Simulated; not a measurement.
# Ti2Cl12Cs4, r2SCAN: a self-consistent calculation at fixed positions

Program: an electronic-structure code (development build), plane waves with its own PAW datasets. The cell is a crystal's, with a point defect. It was generated, and needn't be a real material.

## Input

Lengths are in Å, energies in eV and positions fractional. Keys for the starting density, mixing and convergence are left out.

```yaml
crystal:
  lattice:
    - [-5.029311, 10.038952, 5.027924]
    - [5.008985, -0.003224, 5.014046]
    - [5.009937, 5.011877, -0.004176]
  atoms:
    - { symbol: Ti, position: [0.996896, 0.994828, 0.003125] }
    - { symbol: Cl, position: [0.500932, 0.496886, 0.990654] }
    - { symbol: Cs, position: [0.128133, 0.367976, 0.260505] }
    - { symbol: Cs, position: [0.627591, 0.894103, 0.233488] }
    - { symbol: Cs, position: [0.368982, 0.114924, 0.765552] }
    - { symbol: Cs, position: [0.865199, 0.605538, 0.773342] }
    - { symbol: Cl, position: [0.373039, 0.623981, 0.24906] }
    - { symbol: Cl, position: [0.883309, 0.108668, 0.233469] }
    - { symbol: Cl, position: [0.108722, 0.885536, 0.236062] }
    - { symbol: Cl, position: [0.610335, 0.384671, 0.23902] }
    - { symbol: Ti, position: [0.132157, 0.884812, 0.755203] }
    - { symbol: Cl, position: [0.622784, 0.377113, 0.745949] }
    - { symbol: Cl, position: [0.386048, 0.623472, 0.751744] }
    - { symbol: Cl, position: [0.88221, 0.132897, 0.782631] }
    - { symbol: Cl, position: [0.115553, 0.342404, 0.771746] }
    - { symbol: Cl, position: [0.6211, 0.846724, 0.764234] }
    - { symbol: Cl, position: [0.384169, 0.141094, 0.246799] }
    - { symbol: Cl, position: [0.874286, 0.646848, 0.231185] }
kpoints:
  mp_grid: { grid: [2, 3, 3], shift: [0.0, 0.5, 0.5] }
magnetization:
  spin_polarized: false
scf:
  occupations: { method: fermi_dirac }
  lower_state_search: "off"
hamiltonian:
  pseudopotentials: { kind: paw }
  xc: r2scan
basis:
  ecutwfc: 500
```

## Result

- Free energy: -40773.6388 eV per cell, -2265.2022 eV per atom (its zero depends on the PAW datasets)
- Energy extrapolated to zero smearing: -40773.4002 eV per cell
- Valence electrons: 144
- k-points at the start of the run: 10
- Spin: not polarised

Electrons near each atom are the smooth valence density's integral over a sphere (radii in Å: Ti 1.40, Cl 1.28, Cs 1.40). The spheres may overlap, only waves up to 11 Å⁻¹ are summed, and the values aren't ionic charges.

| Atom | Electrons |
|---|---|
| Ti 1 | 11.33 |
| Cl 2 | 6.11 |
| Cs 3 | 6.69 |
| Cs 4 | 6.70 |
| Cs 5 | 6.69 |
| Cs 6 | 6.69 |
| Cl 7 | 6.17 |
| Cl 8 | 6.30 |
| Cl 9 | 6.28 |
| Cl 10 | 6.14 |
| Ti 11 | 10.57 |
| Cl 12 | 6.16 |
| Cl 13 | 6.14 |
| Cl 14 | 6.29 |
| Cl 15 | 6.26 |
| Cl 16 | 6.14 |
| Cl 17 | 6.15 |
| Cl 18 | 6.24 |

Long-wave Fourier components of the smooth valence density, as the integral over the cell of the density times exp(-iG·r), in electrons:

| h k l | d, Å | Re | Im |
|---|---|---|---|
| 1 0 0 | 11.604 | 7.48 | -2.91 |
| 0 1 0 | 6.049 | 8.84 | 1.90 |
| 1 0 1 | 6.048 | 9.31 | 4.13 |
| 0 1 1 | 6.042 | 4.32 | 1.65 |
| 2 0 0 | 5.802 | 18.9 | -3.55 |
| 0 0 1 | 5.793 | 22.6 | 3.93 |
| 1 -1 0 | 5.791 | 21.2 | -4.26 |
| 1 1 1 | 5.786 | 24.5 | 4.57 |
| 1 1 0 | 5.020 | 18.4 | -2.52 |
| 2 0 1 | 5.016 | 18.5 | -0.52 |
| 1 -1 -1 | 5.014 | 9.67 | 0.94 |
| 1 0 -1 | 4.607 | 3.34 | 0.04 |
| 2 -1 0 | 4.605 | 3.05 | -1.91 |
| 2 1 1 | 4.603 | 9.37 | 1.58 |

This state isn't known to be the ground state.
